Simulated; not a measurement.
# O6NiMoSr2, PBE +U: a self-consistent calculation at fixed positions

Program: an electronic-structure code (development build), plane waves with its own PAW datasets. The cell is strained, with displaced atoms. It was generated, and needn't be a real material.

## Input

Lengths are in Å, energies in eV and positions fractional. Keys for the starting density, mixing and convergence are left out.

```yaml
crystal:
  lattice:
    - [-0.03028, 5.360231, 0.173962]
    - [5.459737, -0.03028, 0.058093]
    - [2.673402, 2.541221, -3.679292]
  atoms:
    - { symbol: O, position: [0.236304, 0.22289, 0.521452] }
    - { symbol: O, position: [0.752, 0.766476, 0.46318] }
    - { symbol: Ni, position: [0.486587, 0.484912, 0.035511] }
    - { symbol: Mo, position: [0.051294, 0.042206, 0.977054] }
    - { symbol: Sr, position: [0.770324, 0.245181, 0.466799] }
    - { symbol: Sr, position: [0.31071, 0.753252, 0.450288] }
    - { symbol: O, position: [0.248172, 0.325843, 0.990122] }
    - { symbol: O, position: [0.320937, 0.806754, 0.93554] }
    - { symbol: O, position: [0.773734, 0.685797, 0.090816] }
    - { symbol: O, position: [0.736572, 0.262085, 0.986461] }
kpoints:
  mp_grid: { grid: [4, 4, 5], shift: [0.0, 0.0, 0.0] }
magnetization:
  spin_polarized: true
scf:
  occupations: { method: gaussian, width: 0.2914 }
hamiltonian:
  pseudopotentials: { kind: paw }
  xc: pbe
  hubbard:
    projectors: all-electron-ortho-atomic
    sites:
      - { species: Mo, l: d, u_eff: 2.01 }
      - { species: Ni, l: d, u_eff: 3.87 }
    double_counting: amf
basis:
  ecutwfc: 420
```

## Result

- Free energy: -21293.0589 eV per cell, -2129.3059 eV per atom (its zero depends on the PAW datasets)
- Energy extrapolated to zero smearing: -21293.0378 eV per cell
- Valence electrons: 88
- k-points at the start of the run: 42
- Spin: collinear
- Total spin moment of the cell: about 2.0 μB

Electrons near each atom are the smooth valence density's integral over a sphere (radii in Å: O 0.95, Ni 1.38, Mo 1.40, Sr 1.40). The spheres may overlap, only waves up to 11 Å⁻¹ are summed, and the values aren't ionic charges. The spin moments are the program's own, from other spheres that don't overlap.

| Atom | Electrons | Spin moment, μB |
|---|---|---|
| O 1 | 5.92 | 0.04 |
| O 2 | 5.74 | 0.02 |
| Ni 3 | 19.03 | 1.34 |
| Mo 4 | 13.94 | 0.15 |
| Sr 5 | 8.31 | 0.00 |
| Sr 6 | 8.21 | 0.00 |
| O 7 | 5.88 | 0.03 |
| O 8 | 5.77 | 0.05 |
| O 9 | 5.74 | 0.01 |
| O 10 | 5.74 | 0.03 |

Long-wave Fourier components of the smooth valence density, as its integral over the cell times exp(-iG·r), in electrons:

| h k l | d, Å | Re | Im |
|---|---|---|---|
| 1 0 0 | 4.512 | -8.76 | -3.41 |
| 0 1 0 | 4.476 | -6.86 | -4.14 |
| 0 1 1 | 4.383 | -5.89 | 1.28 |
| 1 0 1 | 4.243 | -0.21 | -0.86 |
| 1 -1 0 | 3.845 | 21.3 | 1.77 |
| 1 1 1 | 3.798 | 21.4 | -1.49 |
| 0 0 1 | 3.789 | 21.1 | -5.48 |
| 1 1 0 | 2.769 | 17.4 | -6.40 |
| 1 -1 -1 | 2.742 | 18.1 | 1.14 |
| 0 2 1 | 2.729 | 20.3 | 4.02 |
| 2 0 1 | 2.676 | 19.8 | -1.12 |
| 1 -1 1 | 2.657 | 16.2 | -6.67 |
| 1 1 2 | 2.603 | 19.4 | 0.81 |
| 1 0 -1 | 2.344 | -11.3 | -5.77 |

This state isn't known to be the ground state.
